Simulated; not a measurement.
# Na2Au2O4, a composed functional: a self-consistent calculation at fixed positions

Program: an electronic-structure code (development build), plane waves with its own PAW datasets. The cell is strained, with displaced atoms. It was generated, and needn't be a real material.

## Input

Lengths are in Å, energies in eV and positions fractional. Keys for the starting density, mixing and convergence are left out.

```yaml
crystal:
  lattice:
    - [3.902823, 0.025264, -0.029425]
    - [1.914533, -5.718392, -0.07241]
    - [0.042941, -0.057682, -5.670349]
  atoms:
    - { symbol: Na, position: [0.307114, 0.373431, 0.745381] }
    - { symbol: Na, position: [0.696149, 0.624774, 0.247664] }
    - { symbol: Au, position: [0.983938, 0.02012, 0.751383] }
    - { symbol: Au, position: [0.008018, 0.972374, 0.250807] }
    - { symbol: O, position: [0.125254, 0.761146, 0.00177] }
    - { symbol: O, position: [0.866235, 0.240388, 0.505197] }
    - { symbol: O, position: [0.87826, 0.237039, 0.993514] }
    - { symbol: O, position: [0.114507, 0.76386, 0.49853] }
kpoints:
  mp_grid: { grid: [4, 2, 2], shift: [0, 0, 0] }
magnetization:
  spin_polarized: false
scf:
  occupations: { method: fermi_dirac, width: 0.021 }
hamiltonian:
  pseudopotentials: { kind: paw }
  xc:
    exchange: pbe
    correlation: pbe
    exx: [{ coeff: 0.264, omega: 0.609 }, { coeff: 0.033 }]
basis:
  ecutwfc: 420
```

## Result

The hybrid ran on the mesh above. Its free energy and density were then corrected to a 5×3×3 mesh, by adding the change that a PBE run showed between the two meshes.

- Free energy: -31539.0944 eV per cell, -3942.3868 eV per atom (its zero depends on the PAW datasets)
- Valence electrons: 80
- k-points at the start of the run: 12
- Spin: not polarised

Electrons near each atom are the smooth valence density's integral over a sphere (radii in Å: Na 1.40, Au 1.40, O 0.95). The spheres may overlap, only waves up to 11 Å⁻¹ are summed, and the values aren't ionic charges.

| Atom | Electrons |
|---|---|
| Na 1 | 8.29 |
| Na 2 | 8.28 |
| Au 3 | 18.62 |
| Au 4 | 18.59 |
| O 5 | 5.73 |
| O 6 | 5.72 |
| O 7 | 5.73 |
| O 8 | 5.77 |

Long-wave Fourier components of the smooth valence density, as its integral over the cell times exp(-iG·r), in electrons:

| h k l | d, Å | Re | Im |
|---|---|---|---|
| 0 1 0 | 5.730 | 22.5 | 0.66 |
| 0 0 1 | 5.669 | -0.06 | 0.30 |
| 0 1 1 | 4.072 | 15.4 | 0.39 |
| 0 1 -1 | 3.989 | -15.0 | 0.04 |
| 1 0 0 | 3.709 | 36.1 | 1.09 |
| 1 1 0 | 3.679 | 35.5 | 1.65 |
| 1 1 1 | 3.116 | -10.1 | -0.31 |
| 1 0 1 | 3.115 | 10.7 | -0.19 |
| 1 0 -1 | 3.092 | -10.5 | -0.16 |
| 1 1 -1 | 3.057 | 10.2 | -0.96 |
| 0 2 0 | 2.865 | 3.83 | 1.14 |
| 0 0 2 | 2.834 | -17.7 | -0.22 |
| 1 -1 0 | 2.748 | 21.5 | -0.47 |
| 1 2 0 | 2.712 | 22.4 | 1.32 |

This state isn't known to be the ground state.
